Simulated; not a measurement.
# MgNiLiSn, a composed functional: a self-consistent calculation at fixed positions

Program: an electronic-structure code (development build), plane waves with its own PAW datasets. The cell is a known structure type with other elements put in, then strained and with its atoms displaced. It was generated, and needn't be a real material.

## Input

Lengths are in Å, energies in eV and positions fractional. Keys for the starting density, mixing and convergence are left out.

```yaml
crystal:
  lattice:
    - [0.005008, 3.053997, 3.103229]
    - [3.079855, 0.002693, 3.105544]
    - [3.089302, 3.065758, -0.006754]
  atoms:
    - { symbol: Mg, position: [0.469487, 0.514909, 0.532938], spin: 0.0 }
    - { symbol: Ni, position: [0.255158, 0.221975, 0.285249], spin: 2.0 }
    - { symbol: Li, position: [0.711706, 0.757575, 0.740927], spin: 0.0 }
    - { symbol: Sn, position: [0.011694, 0.986286, 0.002443], spin: 0.0 }
kpoints:
  mp_grid: { grid: [3, 3, 3], shift: [0, 0, 0] }
magnetization:
  spin_polarized: true
scf:
  occupations: { method: fermi_dirac }
hamiltonian:
  pseudopotentials: { kind: paw }
  xc:
    exchange: hjs_pbesol
    correlation: pbesol
    exx: { coeff: 0.306, omega: 0.239 }
basis:
  ecutwfc: 420
```

## Result

The hybrid ran on the mesh above. Its free energy and density were then corrected to a 5×5×5 mesh, by adding the change that a PBEsol run showed between the two meshes.

- Free energy: -13916.1394 eV per cell, -3479.0348 eV per atom (its zero depends on the PAW datasets)
- Valence electrons: 45
- k-points at the start of the run: 14
- Spin: collinear, with every site's spin moment under 0.01 μB

Electrons near each atom are the smooth valence density's integral over a sphere (radii in Å: Mg 1.40, Ni 1.38, Li 1.40, Sn 1.40). The spheres may overlap, only waves up to 11 Å⁻¹ are summed, and the values aren't ionic charges.

| Atom | Electrons |
|---|---|
| Mg 1 | 9.14 |
| Ni 2 | 17.84 |
| Li 3 | 3.15 |
| Sn 4 | 12.46 |

Long-wave Fourier components of the smooth valence density, as its integral over the cell times exp(-iG·r), in electrons:

| h k l | d, Å | Re | Im |
|---|---|---|---|
| 0 0 1 | 3.570 | -1.51 | -10.9 |
| 1 1 1 | 3.560 | 3.45 | 13.6 |
| 0 1 0 | 3.556 | 4.43 | -11.0 |
| 1 0 0 | 3.552 | 0.83 | -14.9 |
| 1 1 0 | 3.108 | -0.10 | -1.57 |
| 0 1 1 | 3.082 | -0.61 | -0.94 |
| 1 0 1 | 3.058 | 0.21 | 2.08 |
| 1 0 -1 | 2.190 | 23.9 | 4.42 |
| 1 2 1 | 2.187 | 24.5 | 0.69 |
| 0 1 -1 | 2.183 | 23.7 | 5.47 |
| 2 1 1 | 2.177 | 24.3 | -0.45 |
| 1 1 2 | 2.176 | 23.7 | -4.82 |
| 1 -1 0 | 2.166 | 23.9 | -1.10 |
| 1 1 -1 | 1.873 | 2.82 | -9.37 |

This state isn't known to be the ground state.
